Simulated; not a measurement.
# Si2Ni3YTe2B2, PBE: a self-consistent calculation at fixed positions

Program: an electronic-structure code (development build), plane waves with its own PAW datasets. The cell is a stack of two films. It was generated, and needn't be a real material.

## Input

Lengths are in Å, energies in eV and positions fractional. Keys for the starting density, mixing and convergence are left out.

```yaml
crystal:
  lattice:
    - [3.911656, -0.022933, -0.001376]
    - [1.92567, 5.068745, -0.080371]
    - [-0.00307, -0.135157, 8.759043]
  atoms:
    - { symbol: Si, position: [0.01411, 0.718082, 0.05323] }
    - { symbol: Si, position: [0.38792, 0.980309, 0.394341] }
    - { symbol: Ni, position: [0.984083, 0.778539, 0.340012] }
    - { symbol: Ni, position: [0.413027, 0.918114, 0.111265] }
    - { symbol: "Y", position: [0.701699, 0.344293, 0.225576] }
    - { symbol: Ni, position: [0.109261, 0.646844, 0.715803] }
    - { symbol: Te, position: [0.809968, 0.237314, 0.565136] }
    - { symbol: Te, position: [0.396297, 0.06175, 0.85959] }
    - { symbol: B, position: [0.693903, 0.466337, 0.859023] }
    - { symbol: B, position: [0.517529, 0.822589, 0.562641] }
kpoints:
  mp_grid: { grid: [5, 4, 2], shift: [0.0, 0.5, 0.5] }
magnetization:
  spin_polarized: false
scf:
  occupations: { method: gaussian, width: 0.0115 }
  lower_state_search: "off"
hamiltonian:
  pseudopotentials: { kind: paw }
  xc: pbe
basis:
  ecutwfc: 420
```

## Result

- Free energy: -36905.7141 eV per cell, -3690.5714 eV per atom (its zero depends on the PAW datasets)
- Energy extrapolated to zero smearing: -36905.7136 eV per cell
- Valence electrons: 111
- k-points at the start of the run: 20
- Spin: not polarised

Electrons near each atom are the smooth valence density's integral over a sphere (radii in Å: Si 1.40, Ni 1.38, Y 1.40, Te 1.40, B 1.15). The spheres may overlap, only waves up to 11 Å⁻¹ are summed, and the values aren't ionic charges.

| Atom | Electrons |
|---|---|
| Si 1 | 3.33 |
| Si 2 | 4.15 |
| Ni 3 | 17.74 |
| Ni 4 | 18.04 |
| Y 5 | 8.84 |
| Ni 6 | 17.21 |
| Te 7 | 14.05 |
| Te 8 | 14.03 |
| B 9 | 2.17 |
| B 10 | 2.69 |

Long-wave Fourier components of the smooth valence density, as its integral over the cell times exp(-iG·r), in electrons:

| h k l | d, Å | Re | Im |
|---|---|---|---|
| 0 0 1 | 8.756 | -2.67 | -1.38 |
| 0 1 0 | 5.078 | 16.5 | 16.7 |
| 0 1 -1 | 4.453 | 3.71 | 11.7 |
| 0 0 2 | 4.378 | -15.9 | -5.66 |
| 0 1 1 | 4.335 | 20.8 | -7.69 |
| 1 0 0 | 3.665 | 4.98 | -5.48 |
| 1 1 0 | 3.636 | -0.85 | 6.25 |
| 1 0 1 | 3.393 | -14.9 | -12.3 |
| 1 1 -1 | 3.372 | -11.5 | -12.6 |
| 1 0 -1 | 3.368 | -35.0 | -17.8 |
| 0 1 -2 | 3.368 | 15.8 | -17.5 |
| 1 1 1 | 3.344 | -25.5 | -21.1 |
| 0 1 2 | 3.266 | 7.42 | -11.7 |
| 0 0 3 | 2.919 | 0.59 | -6.67 |

This state isn't known to be the ground state.
